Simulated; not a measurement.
# Y2Ni4O6, a composed functional: a self-consistent calculation at fixed positions

Program: an electronic-structure code (development build), plane waves with its own PAW datasets. The cell is a known structure type with other elements put in, at an estimated volume. It was generated, and needn't be a real material.

## Input

Lengths are in Å, energies in eV and positions fractional. Keys for the starting density, mixing and convergence are left out.

```yaml
crystal:
  lattice:
    - [9.62984012, 0.0, 0.0]
    - [0.0, 4.0181357, 0.0]
    - [0.0, 0.0, 3.39244064]
  atoms:
    - { symbol: "Y", position: [0.25, 0.25, 0.3433] }
    - { symbol: "Y", position: [0.75, 0.75, 0.6567] }
    - { symbol: Ni, position: [0.084, 0.75, 0.8466] }
    - { symbol: Ni, position: [0.416, 0.75, 0.8466] }
    - { symbol: Ni, position: [0.584, 0.25, 0.1534] }
    - { symbol: Ni, position: [0.916, 0.25, 0.1534] }
    - { symbol: O, position: [0.079, 0.25, 0.871] }
    - { symbol: O, position: [0.421, 0.25, 0.871] }
    - { symbol: O, position: [0.579, 0.75, 0.129] }
    - { symbol: O, position: [0.921, 0.75, 0.129] }
    - { symbol: O, position: [0.25, 0.75, 0.585] }
    - { symbol: O, position: [0.75, 0.25, 0.415] }
kpoints:
  mp_grid: { grid: [2, 5, 5], shift: [0.0, 0.5, 0.5] }
magnetization:
  spin_polarized: false
scf:
  occupations: { method: fermi_dirac }
  lower_state_search: "off"
hamiltonian:
  pseudopotentials: { kind: paw }
  xc: { exchange: { pbe: 0.45, b88: 0.55 }, correlation: pbe }
basis:
  ecutwfc: 420
```

## Result

- Free energy: -34502.0107 eV per cell, -2875.1676 eV per atom (its zero depends on the PAW datasets)
- Energy extrapolated to zero smearing: -34501.9262 eV per cell
- Valence electrons: 130
- k-points at the start of the run: 18
- Spin: not polarised

Electrons near each atom are the smooth valence density's integral over a sphere (radii in Å: Y 1.40, Ni 1.38, O 0.95). The spheres may overlap, only waves up to 11 Å⁻¹ are summed, and the values aren't ionic charges.

| Atom | Electrons |
|---|---|
| Y 1 | 9.16 |
| Y 2 | 9.16 |
| Ni 3 | 18.39 |
| Ni 4 | 18.39 |
| Ni 5 | 18.39 |
| Ni 6 | 18.39 |
| O 7 | 5.74 |
| O 8 | 5.74 |
| O 9 | 5.74 |
| O 10 | 5.74 |
| O 11 | 5.84 |
| O 12 | 5.84 |

Long-wave Fourier components of the smooth valence density, as its integral over the cell times exp(-iG·r), in electrons:

| h k l | d, Å | Re | Im |
|---|---|---|---|
| 2 0 0 | 4.815 | 16.6 | 0.00 |
| 1 1 0 | 3.708 | 17.4 | 0.00 |
| 1 -1 0 | 3.708 | -17.4 | 0.00 |
| 0 0 1 | 3.392 | 30.8 | 0.00 |
| 1 0 1 | 3.200 | 24.7 | 0.00 |
| 1 0 -1 | 3.200 | -24.7 | 0.00 |
| 2 0 1 | 2.773 | 33.5 | 0.00 |
| 2 0 -1 | 2.773 | 33.5 | 0.00 |
| 0 1 1 | 2.592 | -41.0 | 0.00 |
| 0 1 -1 | 2.592 | 41.0 | 0.00 |
| 3 1 0 | 2.508 | 34.5 | 0.00 |
| 3 -1 0 | 2.508 | -34.5 | 0.00 |
| 1 1 1 | 2.503 | 7.00 | 0.00 |
| 1 1 -1 | 2.503 | 7.00 | 0.00 |

This state isn't known to be the ground state.
